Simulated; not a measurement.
# Au2Ge2Ca2, a composed functional: a self-consistent calculation at fixed positions

Program: an electronic-structure code (development build), plane waves with its own PAW datasets. The cell is a known structure type with other elements put in, at an estimated volume. It was generated, and needn't be a real material.

## Input

Lengths are in Å, energies in eV and positions fractional. Keys for the starting density, mixing and convergence are left out.

```yaml
crystal:
  lattice:
    - [-2.196385, 3.4627, 3.792247]
    - [4.39277, 0.0, 0.0]
    - [2.196385, 3.4627, -3.792247]
  atoms:
    - { symbol: Au, position: [0.89909, 0.68259, 0.53391] }
    - { symbol: Au, position: [0.46609, 0.68259, 0.10091] }
    - { symbol: Ge, position: [0.3206, 0.013, 0.2946] }
    - { symbol: Ge, position: [0.7054, 0.013, 0.6794] }
    - { symbol: Ca, position: [0.3058, 0.3058, 0.6942] }
    - { symbol: Ca, position: [0.8876, 0.3876, 0.1124] }
kpoints:
  mp_grid: { grid: [4, 5, 4], shift: [0.5, 0.0, 0.5] }
magnetization:
  spin_polarized: false
scf:
  occupations: { method: fermi_dirac }
  lower_state_search: "off"
hamiltonian:
  pseudopotentials: { kind: paw }
  xc: { exchange: r2scan, correlation: pbe }
basis:
  ecutwfc: 500
```

## Result

- Free energy: -38575.7088 eV per cell, -6429.2848 eV per atom (its zero depends on the PAW datasets)
- Energy extrapolated to zero smearing: -38575.6830 eV per cell
- Valence electrons: 86
- k-points at the start of the run: 26
- Spin: not polarised

Electrons near each atom are the smooth valence density's integral over a sphere (radii in Å: Au 1.40, Ge 1.40, Ca 1.40). The spheres may overlap, only waves up to 11 Å⁻¹ are summed, and the values aren't ionic charges.

| Atom | Electrons |
|---|---|
| Au 1 | 18.09 |
| Au 2 | 18.09 |
| Ge 3 | 13.22 |
| Ge 4 | 13.22 |
| Ca 5 | 8.58 |
| Ca 6 | 8.58 |

Long-wave Fourier components of the smooth valence density, as its integral over the cell times exp(-iG·r), in electrons:

| h k l | d, Å | Re | Im |
|---|---|---|---|
| 0 0 1 | 5.114 | -8.05 | -4.48 |
| 1 0 0 | 5.114 | -8.05 | 4.48 |
| 0 1 0 | 3.801 | 2.92 | 13.1 |
| 1 -1 -1 | 3.801 | 2.92 | 13.1 |
| 1 0 -1 | 3.792 | -1.00 | -13.5 |
| 1 -1 0 | 3.709 | -1.96 | 0.00 |
| 0 1 1 | 3.709 | -1.96 | 0.00 |
| 1 0 1 | 3.463 | -27.3 | 0.00 |
| 0 1 -1 | 2.652 | -13.8 | -3.91 |
| 1 1 0 | 2.652 | -13.8 | -3.91 |
| 1 -1 -2 | 2.652 | -13.7 | -3.91 |
| 2 -1 -1 | 2.652 | -13.7 | -3.91 |
| 0 1 2 | 2.560 | -11.0 | 23.2 |
| 1 -1 1 | 2.560 | -11.0 | 23.2 |

This state isn't known to be the ground state.
